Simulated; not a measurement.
# Ca2P2Mn2F2, PBE: a self-consistent calculation at fixed positions

Program: an electronic-structure code (development build), plane waves with its own PAW datasets. The cell is disordered. It was generated, and needn't be a real material.

## Input

Lengths are in Å, energies in eV and positions fractional. Keys for the starting density, mixing and convergence are left out.

```yaml
crystal:
  lattice:
    - [6.124012, 0.335985, -1.386741]
    - [0.95984, 5.295419, 0.505698]
    - [0.355948, 0.790063, 4.751089]
  atoms:
    - { symbol: Ca, position: [0.739332, 0.460086, 0.473033] }
    - { symbol: Ca, position: [0.144426, 0.756742, 0.350078] }
    - { symbol: P, position: [0.28584, 0.273218, 0.801799] }
    - { symbol: P, position: [0.365085, 0.272047, 0.299008] }
    - { symbol: Mn, position: [0.695157, 0.123783, 0.07479] }
    - { symbol: Mn, position: [0.520397, 0.843952, 0.747654] }
    - { symbol: F, position: [0.012523, 0.192126, 0.947671] }
    - { symbol: F, position: [0.103443, 0.181829, 0.471258] }
kpoints:
  mp_grid: { grid: [3, 4, 4], shift: [0.5, 0.0, 0.5] }
magnetization:
  spin_polarized: false
scf:
  occupations: { method: fermi_dirac }
  lower_state_search: "off"
hamiltonian:
  pseudopotentials: { kind: paw }
  xc: pbe
basis:
  ecutwfc: 420
```

## Result

- Free energy: -14554.9238 eV per cell, -1819.3655 eV per atom (its zero depends on the PAW datasets)
- Energy extrapolated to zero smearing: -14554.7203 eV per cell
- Valence electrons: 74
- k-points at the start of the run: 24
- Spin: not polarised

Electrons near each atom are the smooth valence density's integral over a sphere (radii in Å: Ca 1.40, P 1.39, Mn 1.40, F 0.96). The spheres may overlap, only waves up to 11 Å⁻¹ are summed, and the values aren't ionic charges.

| Atom | Electrons |
|---|---|
| Ca 1 | 8.48 |
| Ca 2 | 8.50 |
| P 3 | 4.62 |
| P 4 | 4.65 |
| Mn 5 | 14.18 |
| Mn 6 | 14.10 |
| F 7 | 6.70 |
| F 8 | 6.73 |

Long-wave Fourier components of the smooth valence density, as its integral over the cell times exp(-iG·r), in electrons:

| h k l | d, Å | Re | Im |
|---|---|---|---|
| 1 0 0 | 6.028 | -5.28 | 5.10 |
| 0 1 0 | 5.043 | 13.2 | -11.2 |
| 0 0 1 | 4.560 | -0.75 | 0.53 |
| 1 1 0 | 4.461 | 0.65 | -9.11 |
| 1 0 -1 | 4.052 | -4.53 | 20.6 |
| 0 1 1 | 4.045 | 5.73 | -6.13 |
| 1 -1 0 | 3.462 | -9.28 | 11.3 |
| 1 1 1 | 3.396 | 18.3 | -0.85 |
| 1 0 1 | 3.328 | -3.36 | -1.35 |
| 1 -1 -1 | 3.324 | 6.57 | 11.1 |
| 1 1 -1 | 3.016 | -13.4 | 24.5 |
| 2 0 0 | 3.014 | 0.24 | -19.1 |
| 0 1 -1 | 2.966 | 18.0 | -11.8 |
| 2 1 0 | 2.933 | 7.51 | 0.56 |

This state isn't known to be the ground state.
